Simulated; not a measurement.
# F2P2S6, r2SCAN: a self-consistent calculation at fixed positions

Program: an electronic-structure code (development build), plane waves with its own PAW datasets. The cell is a known structure type with other elements put in, at an estimated volume, with no exact symmetry. It was generated, and needn't be a real material.

## Input

Lengths are in Å, energies in eV and positions fractional. Keys for the starting density, mixing and convergence are left out.

```yaml
crystal:
  lattice:
    - [5.36300236, 3.50198659, -0.01395144]
    - [5.28929945, -3.38506829, 0.01434581]
    - [3.63739256, 0.06135926, -5.14362683]
  atoms:
    - { symbol: F, position: [0.237872, 0.76343, 0.002041] }
    - { symbol: F, position: [0.753238, 0.253522, 0.99878] }
    - { symbol: P, position: [0.154616, 0.161471, 0.415262] }
    - { symbol: P, position: [0.846172, 0.851338, 0.574121] }
    - { symbol: S, position: [0.783592, 0.227758, 0.488048] }
    - { symbol: S, position: [0.223135, 0.765108, 0.503388] }
    - { symbol: S, position: [0.205835, 0.191636, 0.672652] }
    - { symbol: S, position: [0.80594, 0.793417, 0.331605] }
    - { symbol: S, position: [0.322092, 0.321125, 0.060514] }
    - { symbol: S, position: [0.676502, 0.682189, 0.942435] }
kpoints:
  mp_grid: { grid: [4, 4, 4], shift: [0.0, 0.0, 0.0] }
magnetization:
  spin_polarized: false
scf:
  occupations: { method: fermi_dirac, width: 0.0134 }
  lower_state_search: "off"
hamiltonian:
  pseudopotentials: { kind: paw }
  xc: r2scan
basis:
  ecutwfc: 500
```

## Result

- Free energy: -8566.1715 eV per cell, -856.6172 eV per atom (its zero depends on the PAW datasets)
- Energy extrapolated to zero smearing: -8566.1690 eV per cell
- Valence electrons: 60
- k-points at the start of the run: 36
- Spin: not polarised

Electrons near each atom are the smooth valence density's integral over a sphere (radii in Å: F 0.96, P 1.39, S 1.32). The spheres may overlap, only waves up to 11 Å⁻¹ are summed, and the values aren't ionic charges.

| Atom | Electrons |
|---|---|
| F 1 | 6.55 |
| F 2 | 6.55 |
| P 3 | 5.97 |
| P 4 | 6.01 |
| S 5 | 5.54 |
| S 6 | 5.43 |
| S 7 | 5.38 |
| S 8 | 5.44 |
| S 9 | 5.39 |
| S 10 | 5.27 |

Long-wave Fourier components of the smooth valence density, as its integral over the cell times exp(-iG·r), in electrons:

| h k l | d, Å | Re | Im |
|---|---|---|---|
| 1 0 0 | 5.433 | 5.19 | -0.16 |
| 0 1 0 | 5.365 | 4.46 | 0.01 |
| 0 0 1 | 5.144 | 2.24 | -0.51 |
| 1 1 1 | 5.059 | 8.81 | -0.57 |
| 1 0 1 | 4.693 | -6.74 | -0.42 |
| 0 1 1 | 4.603 | -6.68 | 0.19 |
| 1 1 0 | 4.348 | 6.95 | -0.22 |
| 1 -1 0 | 3.443 | -0.90 | -0.94 |
| 0 1 -1 | 3.196 | -6.28 | -0.32 |
| 1 0 -1 | 3.195 | -6.92 | 0.18 |
| 2 1 1 | 3.183 | 7.02 | -0.05 |
| 1 1 2 | 3.149 | 18.5 | 0.02 |
| 1 2 1 | 3.128 | 7.24 | -0.35 |
| 2 0 1 | 2.877 | -3.58 | -0.99 |

This state isn't known to be the ground state.
